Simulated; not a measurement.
# Ba4V2Cl2O4, r2SCAN +U: a self-consistent calculation at fixed positions

Program: an electronic-structure code (development build), plane waves with its own PAW datasets. The cell is a known structure type with other elements put in, at an estimated volume. It was generated, and needn't be a real material.

## Input

Lengths are in Å, energies in eV and positions fractional. Keys for the starting density, mixing and convergence are left out.

```yaml
crystal:
  lattice:
    - [0.0, 7.39475801, 0.0]
    - [-2.13468461, 1.23245967, 9.53532017]
    - [2.13468461, 1.23245967, 9.53532017]
  atoms:
    - { symbol: Ba, position: [0.3725, 0.8825, 0.8825] }
    - { symbol: Ba, position: [0.8725, 0.3825, 0.3825] }
    - { symbol: Ba, position: [0.1275, 0.6175, 0.6175] }
    - { symbol: Ba, position: [0.6275, 0.1175, 0.1175] }
    - { symbol: V, position: [0.25, 0.25, 0.25] }
    - { symbol: V, position: [0.75, 0.75, 0.75] }
    - { symbol: Cl, position: [0.0, 0.0, 0.0] }
    - { symbol: Cl, position: [0.5, 0.5, 0.5] }
    - { symbol: O, position: [0.2815, 0.1555, 0.1555] }
    - { symbol: O, position: [0.7815, 0.6555, 0.6555] }
    - { symbol: O, position: [0.2185, 0.3445, 0.3445] }
    - { symbol: O, position: [0.7185, 0.8445, 0.8445] }
kpoints:
  mp_grid: { grid: [3, 4, 4], shift: [0.0, 0.0, 0.0] }
magnetization:
  spin_polarized: true
scf:
  occupations: { method: fermi_dirac, width: 0.0157 }
hamiltonian:
  pseudopotentials: { kind: paw }
  xc: r2scan
  hubbard:
    projectors: all-electron-ortho-atomic
    sites: [{ species: V, l: d, u_eff: 1.13 }]
basis:
  ecutwfc: 500
```

## Result

- Free energy: -34150.4349 eV per cell, -2845.8696 eV per atom (its zero depends on the PAW datasets)
- Energy extrapolated to zero smearing: -34150.4349 eV per cell
- Valence electrons: 104
- k-points at the start of the run: 17
- Spin: collinear
- Total spin moment of the cell: about 4.0 μB

Electrons near each atom are the smooth valence density's integral over a sphere (radii in Å: Ba 1.40, V 1.40, Cl 1.28, O 0.95). The spheres may overlap, only waves up to 11 Å⁻¹ are summed, and the values aren't ionic charges. The spin moments are the program's own, from other spheres that don't overlap.

| Atom | Electrons | Spin moment, μB |
|---|---|---|
| Ba 1 | 7.40 | 0.00 |
| Ba 2 | 7.40 | 0.00 |
| Ba 3 | 7.40 | 0.00 |
| Ba 4 | 7.40 | 0.00 |
| V 5 | 12.74 | 1.43 |
| V 6 | 12.74 | 1.43 |
| Cl 7 | 6.24 | 0.00 |
| Cl 8 | 6.24 | 0.00 |
| O 9 | 5.76 | -0.07 |
| O 10 | 5.76 | -0.07 |
| O 11 | 5.76 | -0.07 |
| O 12 | 5.76 | -0.07 |

Long-wave Fourier components of the smooth valence density, as its integral over the cell times exp(-iG·r), in electrons:

| h k l | d, Å | Re | Im |
|---|---|---|---|
| 0 1 1 | 9.535 | -17.2 | 0.00 |
| 0 2 2 | 4.768 | -7.96 | 0.00 |
| 1 0 1 | 3.667 | -29.0 | 0.00 |
| 1 1 0 | 3.667 | -29.0 | 0.00 |
| 2 0 0 | 3.667 | -29.1 | 0.00 |
| 1 0 -1 | 3.580 | 23.1 | 0.00 |
| 1 -1 0 | 3.580 | 23.1 | 0.00 |
| 2 1 1 | 3.580 | 23.1 | 0.00 |
| 1 1 2 | 3.284 | 41.1 | 0.00 |
| 1 2 1 | 3.284 | 41.1 | 0.00 |
| 2 -1 -1 | 3.284 | 41.2 | 0.00 |
| 0 3 3 | 3.178 | 3.00 | 0.00 |
| 1 -2 -1 | 3.105 | -4.13 | 0.00 |
| 1 -1 -2 | 3.105 | -4.13 | 0.00 |

This state isn't known to be the ground state.
